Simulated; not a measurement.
# Mn2Cs2C6N6, PBE: a self-consistent calculation at fixed positions

Program: an electronic-structure code (development build), plane waves with its own PAW datasets. The cell is strained, with displaced atoms. It was generated, and needn't be a real material.

## Input

Lengths are in Å, energies in eV and positions fractional. Keys for the starting density, mixing and convergence are left out.

```yaml
crystal:
  lattice:
    - [0.071026, 5.426902, 5.441424]
    - [5.418152, 0.057562, 5.454888]
    - [5.426468, 5.448683, 0.049245]
  atoms:
    - { symbol: Mn, position: [0.998644, 0.006128, 0.999722] }
    - { symbol: Mn, position: [0.511051, 0.506289, 0.49354] }
    - { symbol: Cs, position: [0.248948, 0.253902, 0.248601] }
    - { symbol: Cs, position: [0.758523, 0.741444, 0.745292] }
    - { symbol: C, position: [0.683928, 0.319453, 0.321507] }
    - { symbol: C, position: [0.313453, 0.694622, 0.322349] }
    - { symbol: C, position: [0.315648, 0.689012, 0.679345] }
    - { symbol: C, position: [0.683435, 0.315315, 0.683513] }
    - { symbol: C, position: [0.316578, 0.321842, 0.67851] }
    - { symbol: C, position: [0.679828, 0.686624, 0.317771] }
    - { symbol: "N", position: [0.802027, 0.197974, 0.197068] }
    - { symbol: "N", position: [0.211036, 0.782869, 0.204252] }
    - { symbol: "N", position: [0.205941, 0.79516, 0.792854] }
    - { symbol: "N", position: [0.800435, 0.199259, 0.797879] }
    - { symbol: "N", position: [0.203146, 0.219961, 0.788764] }
    - { symbol: "N", position: [0.801307, 0.784188, 0.208081] }
kpoints:
  mp_grid: { grid: [3, 3, 3], shift: [0.5, 0.0, 0.0] }
magnetization:
  spin_polarized: false
scf:
  occupations: { method: fermi_dirac }
  lower_state_search: "off"
hamiltonian:
  pseudopotentials: { kind: paw }
  xc: pbe
basis:
  ecutwfc: 420
```

## Result

- Free energy: -22947.9202 eV per cell, -1434.2450 eV per atom (its zero depends on the PAW datasets)
- Energy extrapolated to zero smearing: -22947.7547 eV per cell
- Valence electrons: 102
- k-points at the start of the run: 14
- Spin: not polarised

Electrons near each atom are the smooth valence density's integral over a sphere (radii in Å: Mn 1.40, Cs 1.40, C 1.06, N 1.02). The spheres may overlap, only waves up to 11 Å⁻¹ are summed, and the values aren't ionic charges.

| Atom | Electrons |
|---|---|
| Mn 1 | 14.15 |
| Mn 2 | 15.80 |
| Cs 3 | 6.67 |
| Cs 4 | 6.67 |
| C 5 | 4.06 |
| C 6 | 4.43 |
| C 7 | 4.54 |
| C 8 | 4.29 |
| C 9 | 4.57 |
| C 10 | 4.57 |
| N 11 | 4.98 |
| N 12 | 5.20 |
| N 13 | 5.27 |
| N 14 | 5.12 |
| N 15 | 5.30 |
| N 16 | 5.25 |

Long-wave Fourier components of the smooth valence density, as its integral over the cell times exp(-iG·r), in electrons:

| h k l | d, Å | Re | Im |
|---|---|---|---|
| 1 1 1 | 6.311 | -0.91 | 0.87 |
| 0 0 1 | 6.235 | -1.50 | -0.44 |
| 0 1 0 | 6.222 | -1.94 | 0.42 |
| 1 0 0 | 6.201 | -0.13 | 0.83 |
| 1 1 0 | 5.423 | 33.2 | -1.61 |
| 1 0 1 | 5.409 | 33.5 | 0.33 |
| 0 1 1 | 5.386 | 33.7 | -1.16 |
| 1 1 2 | 3.845 | 26.0 | -0.53 |
| 1 2 1 | 3.844 | 24.8 | -1.49 |
| 2 1 1 | 3.842 | 25.2 | -1.66 |
| 0 1 -1 | 3.817 | 24.4 | -1.75 |
| 1 0 -1 | 3.800 | 25.1 | -1.14 |
| 1 -1 0 | 3.789 | 24.7 | 0.74 |
| 2 2 1 | 3.288 | -0.45 | 1.89 |

This state isn't known to be the ground state.
